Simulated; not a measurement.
# BrI2NLi6, PBE: a self-consistent calculation at fixed positions

Program: an electronic-structure code (development build), plane waves with its own PAW datasets. The cell matches entry 4004106 of the Crystallography Open Database, at 1.029 times its volume per atom.

## Input

Lengths are in Å, energies in eV and positions fractional. Keys for the starting density, mixing and convergence are left out.

```yaml
crystal:
  lattice:
    - [0.0, 4.674776, 4.674776]
    - [4.674776, 0.0, 4.674776]
    - [4.674776, 4.674776, 0.0]
  atoms:
    - { symbol: Br, position: [0.0, 0.0, 0.0] }
    - { symbol: I, position: [0.75, 0.75, 0.75] }
    - { symbol: I, position: [0.25, 0.25, 0.25] }
    - { symbol: "N", position: [0.5, 0.5, 0.5] }
    - { symbol: Li, position: [0.6834, 0.3166, 0.6834] }
    - { symbol: Li, position: [0.6834, 0.3166, 0.3166] }
    - { symbol: Li, position: [0.3166, 0.6834, 0.3166] }
    - { symbol: Li, position: [0.3166, 0.6834, 0.6834] }
    - { symbol: Li, position: [0.6834, 0.6834, 0.3166] }
    - { symbol: Li, position: [0.3166, 0.3166, 0.6834] }
kpoints:
  mp_grid: { grid: [4, 4, 4], shift: [0.0, 0.0, 0.0] }
magnetization:
  spin_polarized: false
scf:
  occupations: { method: fermi_dirac }
  lower_state_search: "off"
hamiltonian:
  pseudopotentials: { kind: paw }
  xc: pbe
basis:
  ecutwfc: 420
```

## Result

- Free energy: -19429.3114 eV per cell, -1942.9311 eV per atom (its zero depends on the PAW datasets)
- Energy extrapolated to zero smearing: -19429.3114 eV per cell
- Valence electrons: 64
- k-points at the start of the run: 8
- Spin: not polarised

Electrons near each atom are the smooth valence density's integral over a sphere (radii in Å: Br 1.40, I 1.40, N 1.02, Li 1.40). The spheres may overlap, only waves up to 11 Å⁻¹ are summed, and the values aren't ionic charges.

| Atom | Electrons |
|---|---|
| Br 1 | 6.08 |
| I 2 | 15.09 |
| I 3 | 15.09 |
| N 4 | 5.14 |
| Li 5 | 3.43 |
| Li 6 | 3.43 |
| Li 7 | 3.43 |
| Li 8 | 3.43 |
| Li 9 | 3.43 |
| Li 10 | 3.43 |

Long-wave Fourier components of the smooth valence density, as its integral over the cell times exp(-iG·r), in electrons:

| h k l | d, Å | Re | Im |
|---|---|---|---|
| 0 0 1 | 5.398 | -5.32 | 0.00 |
| 0 1 0 | 5.398 | -5.32 | 0.00 |
| 1 0 0 | 5.398 | -5.32 | 0.00 |
| 1 1 1 | 5.398 | -5.32 | 0.00 |
| 0 1 1 | 4.675 | -11.2 | 0.00 |
| 1 0 1 | 4.675 | -11.2 | 0.00 |
| 1 1 0 | 4.675 | -11.2 | 0.00 |
| 0 1 -1 | 3.306 | 28.2 | 0.00 |
| 1 0 -1 | 3.306 | 28.2 | 0.00 |
| 1 1 2 | 3.306 | 28.2 | 0.00 |
| 1 2 1 | 3.306 | 28.2 | 0.00 |
| 1 -1 0 | 3.306 | 28.2 | 0.00 |
| 2 1 1 | 3.306 | 28.2 | 0.00 |
| 0 1 2 | 2.819 | -0.54 | 0.00 |

This state isn't known to be the ground state.
